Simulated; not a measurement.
# Os3Tb3Ga9, PBE: a self-consistent calculation at fixed positions

Program: an electronic-structure code (development build), plane waves with its own PAW datasets. The cell matches entry 1536155 of the Crystallography Open Database, at 1.020 times its volume per atom.

## Input

Lengths are in Å, energies in eV and positions fractional. Keys for the starting density, mixing and convergence are left out.

```yaml
crystal:
  lattice:
    - [6.449789, 0.0, 0.0]
    - [0.0, 6.449789, 0.0]
    - [0.0, 0.0, 6.449789]
  atoms:
    - { symbol: Os, position: [0.0, 0.5, 0.5] }
    - { symbol: Os, position: [0.5, 0.0, 0.5] }
    - { symbol: Os, position: [0.5, 0.5, 0.0] }
    - { symbol: Tb, position: [0.5, 0.0, 0.0] }
    - { symbol: Tb, position: [0.0, 0.5, 0.0] }
    - { symbol: Tb, position: [0.0, 0.0, 0.5] }
    - { symbol: Ga, position: [0.0, 0.0, 0.0] }
    - { symbol: Ga, position: [0.29015, 0.29015, 0.29015] }
    - { symbol: Ga, position: [0.70985, 0.29015, 0.29015] }
    - { symbol: Ga, position: [0.70985, 0.70985, 0.29015] }
    - { symbol: Ga, position: [0.29015, 0.70985, 0.29015] }
    - { symbol: Ga, position: [0.29015, 0.70985, 0.70985] }
    - { symbol: Ga, position: [0.70985, 0.70985, 0.70985] }
    - { symbol: Ga, position: [0.70985, 0.29015, 0.70985] }
    - { symbol: Ga, position: [0.29015, 0.29015, 0.70985] }
kpoints:
  mp_grid: { grid: [3, 3, 3], shift: [0.5, 0.5, 0.5] }
magnetization:
  spin_polarized: false
scf:
  occupations: { method: fermi_dirac, width: 0.0583 }
  lower_state_search: "off"
hamiltonian:
  pseudopotentials: { kind: paw }
  xc: pbe
basis:
  ecutwfc: 420
```

## Result

- Free energy: -98023.1211 eV per cell, -6534.8747 eV per atom (its zero depends on the PAW datasets)
- Energy extrapolated to zero smearing: -98022.6120 eV per cell
- Valence electrons: 222
- k-points at the start of the run: 4
- Spin: not polarised

Electrons near each atom are the smooth valence density's integral over a sphere (radii in Å: Os 1.40, Tb 1.40, Ga 1.40). The spheres may overlap, only waves up to 11 Å⁻¹ are summed, and the values aren't ionic charges.

| Atom | Electrons |
|---|---|
| Os 1 | 14.85 |
| Os 2 | 14.85 |
| Os 3 | 14.85 |
| Tb 4 | 16.92 |
| Tb 5 | 16.92 |
| Tb 6 | 16.92 |
| Ga 7 | 11.83 |
| Ga 8 | 12.23 |
| Ga 9 | 12.23 |
| Ga 10 | 12.23 |
| Ga 11 | 12.23 |
| Ga 12 | 12.23 |
| Ga 13 | 12.23 |
| Ga 14 | 12.23 |
| Ga 15 | 12.23 |

Long-wave Fourier components of the smooth valence density, as its integral over the cell times exp(-iG·r), in electrons:

| h k l | d, Å | Re | Im |
|---|---|---|---|
| 0 0 1 | 6.450 | -9.11 | 0.00 |
| 0 1 0 | 6.450 | -9.11 | 0.00 |
| 1 0 0 | 6.450 | -9.11 | 0.00 |
| 0 1 1 | 4.561 | -11.2 | 0.00 |
| 0 1 -1 | 4.561 | -11.2 | 0.00 |
| 1 0 1 | 4.561 | -11.2 | 0.00 |
| 1 0 -1 | 4.561 | -11.2 | 0.00 |
| 1 1 0 | 4.561 | -11.2 | 0.00 |
| 1 -1 0 | 4.561 | -11.2 | 0.00 |
| 1 1 1 | 3.724 | 1.50 | 0.00 |
| 1 1 -1 | 3.724 | 1.50 | 0.00 |
| 1 -1 1 | 3.724 | 1.50 | 0.00 |
| 1 -1 -1 | 3.724 | 1.50 | 0.00 |
| 0 0 2 | 3.225 | 9.37 | 0.00 |

This state isn't known to be the ground state.
